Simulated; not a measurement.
# SbClFe3S3, revPBE +U: a self-consistent calculation at fixed positions

Program: an electronic-structure code (development build), plane waves with its own PAW datasets. The cell is a known structure type with other elements put in, at an estimated volume. It was generated, and needn't be a real material.

## Input

Lengths are in Å, energies in eV and positions fractional. Keys for the starting density, mixing and convergence are left out.

```yaml
crystal:
  lattice:
    - [3.56251782, 2.05682079, 3.35636309]
    - [-3.56251782, 2.05682079, 3.35636309]
    - [0.0, -4.11364158, 3.35636309]
  atoms:
    - { symbol: Sb, position: [0.25, 0.25, 0.25] }
    - { symbol: Cl, position: [0.5691, 0.5691, 0.5691] }
    - { symbol: Fe, position: [0.7684, 0.1991, 0.7684] }
    - { symbol: Fe, position: [0.7684, 0.7684, 0.1991] }
    - { symbol: Fe, position: [0.1991, 0.7684, 0.7684] }
    - { symbol: S, position: [0.9734, 0.4641, 0.9734] }
    - { symbol: S, position: [0.9734, 0.9734, 0.4641] }
    - { symbol: S, position: [0.4641, 0.9734, 0.9734] }
  symmetry: { detect: false, time_reversal: true }
kpoints:
  mp_grid: { grid: [4, 4, 4], shift: [0.0, 0.0, 0.0] }
magnetization:
  spin_polarized: true
scf:
  occupations: { method: gaussian, width: 0.0492 }
  lower_state_search: "off"
hamiltonian:
  pseudopotentials: { kind: paw }
  xc: revpbe
  hubbard:
    projectors: all-electron-ortho-atomic
    sites: [{ species: Fe, l: d, u_eff: 2.01 }]
basis:
  ecutwfc: 420
```

## Result

- Free energy: -23735.5799 eV per cell, -2966.9475 eV per atom (its zero depends on the PAW datasets)
- Energy extrapolated to zero smearing: -23735.5796 eV per cell
- Valence electrons: 88
- k-points at the start of the run: 36
- Spin: collinear
- Total spin moment of the cell: about 4.0 μB

Electrons near each atom are the smooth valence density's integral over a sphere (radii in Å: Sb 1.40, Cl 1.28, Fe 1.40, S 1.32). The spheres may overlap, only waves up to 11 Å⁻¹ are summed, and the values aren't ionic charges. The spin moments are the program's own, from other spheres that don't overlap.

| Atom | Electrons | Spin moment, μB |
|---|---|---|
| Sb 1 | 13.40 | 0.00 |
| Cl 2 | 6.39 | 0.05 |
| Fe 3 | 15.82 | -2.28 |
| Fe 4 | 15.73 | 2.86 |
| Fe 5 | 15.73 | 2.86 |
| S 6 | 5.74 | 0.05 |
| S 7 | 5.74 | 0.04 |
| S 8 | 5.74 | 0.04 |

Long-wave Fourier components of the smooth valence density, as its integral over the cell times exp(-iG·r), in electrons:

| h k l | d, Å | Re | Im |
|---|---|---|---|
| 0 0 1 | 5.261 | 7.21 | 5.32 |
| 0 1 0 | 5.261 | 7.24 | 5.22 |
| 1 0 0 | 5.261 | 7.21 | 5.32 |
| 1 1 0 | 3.901 | 1.84 | 3.12 |
| 0 1 1 | 3.901 | 1.84 | 3.12 |
| 1 0 1 | 3.901 | 1.72 | 3.11 |
| 0 1 -1 | 3.562 | 0.90 | -0.01 |
| 1 0 -1 | 3.562 | 1.02 | 0.00 |
| 1 -1 0 | 3.562 | 0.90 | 0.01 |
| 1 1 1 | 3.356 | -12.2 | 44.6 |
| 1 1 -1 | 2.950 | -9.61 | -39.8 |
| 1 -1 1 | 2.950 | -9.65 | -39.8 |
| 1 -1 -1 | 2.950 | -9.61 | 39.8 |
| 0 0 2 | 2.631 | -29.4 | -1.36 |

This state isn't known to be the ground state.
